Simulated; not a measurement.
# N2Mg4Sn2, r2SCAN: a self-consistent calculation at fixed positions

Program: an electronic-structure code (development build), plane waves with its own PAW datasets. The cell is a known structure type with other elements put in, at an estimated volume. It was generated, and needn't be a real material.

## Input

Lengths are in Å, energies in eV and positions fractional. Keys for the starting density, mixing and convergence are left out.

```yaml
crystal:
  lattice:
    - [1.543938, 2.674178, 0.0]
    - [-1.543938, 2.674178, 0.0]
    - [0.0, 0.0, 16.291404]
  atoms:
    - { symbol: "N", position: [0.3333, 0.3334, 0.25] }
    - { symbol: "N", position: [0.6666, 0.6667, 0.75] }
    - { symbol: Mg, position: [0.0, 0.0, 0.16] }
    - { symbol: Mg, position: [0.0, 0.0, 0.66] }
    - { symbol: Mg, position: [0.0, 0.0, 0.34] }
    - { symbol: Mg, position: [0.0, 0.0, 0.84] }
    - { symbol: Sn, position: [0.0, 0.0, 0.0] }
    - { symbol: Sn, position: [0.0, 0.0, 0.5] }
kpoints:
  mp_grid: { grid: [7, 7, 2], shift: [0.0, 0.0, 0.0] }
magnetization:
  spin_polarized: false
scf:
  occupations: { method: fermi_dirac }
  lower_state_search: "off"
hamiltonian:
  pseudopotentials: { kind: paw }
  xc: r2scan
basis:
  ecutwfc: 500
```

## Result

- Free energy: -20552.0032 eV per cell, -2569.0004 eV per atom (its zero depends on the PAW datasets)
- Energy extrapolated to zero smearing: -20551.9561 eV per cell
- Valence electrons: 78
- k-points at the start of the run: 32
- Spin: not polarised

Electrons near each atom are the smooth valence density's integral over a sphere (radii in Å: N 1.02, Mg 1.40, Sn 1.40). The spheres may overlap, only waves up to 11 Å⁻¹ are summed, and the values aren't ionic charges.

| Atom | Electrons |
|---|---|
| N 1 | 4.68 |
| N 2 | 4.68 |
| Mg 3 | 9.12 |
| Mg 4 | 9.12 |
| Mg 5 | 9.12 |
| Mg 6 | 9.12 |
| Sn 7 | 12.42 |
| Sn 8 | 12.42 |

Long-wave Fourier components of the smooth valence density, as its integral over the cell times exp(-iG·r), in electrons:

| h k l | d, Å | Re | Im |
|---|---|---|---|
| 0 0 2 | 8.146 | 0.04 | 0.00 |
| 0 0 4 | 4.073 | 8.62 | 0.00 |
| 0 0 6 | 2.715 | 34.0 | 0.00 |
| 0 1 0 | 2.674 | 38.7 | 0.00 |
| 1 0 0 | 2.674 | 38.7 | 0.00 |
| 1 1 0 | 2.674 | 38.7 | 0.00 |
| 0 1 1 | 2.639 | -5.34 | 0.00 |
| 0 1 -1 | 2.639 | 5.34 | 0.00 |
| 1 0 1 | 2.639 | -5.34 | 0.00 |
| 1 0 -1 | 2.639 | 5.34 | 0.00 |
| 1 1 1 | 2.639 | 5.34 | 0.00 |
| 1 1 -1 | 2.639 | -5.34 | 0.00 |
| 0 1 2 | 2.541 | 5.71 | 0.00 |
| 0 1 -2 | 2.541 | 5.71 | 0.00 |

This state isn't known to be the ground state.
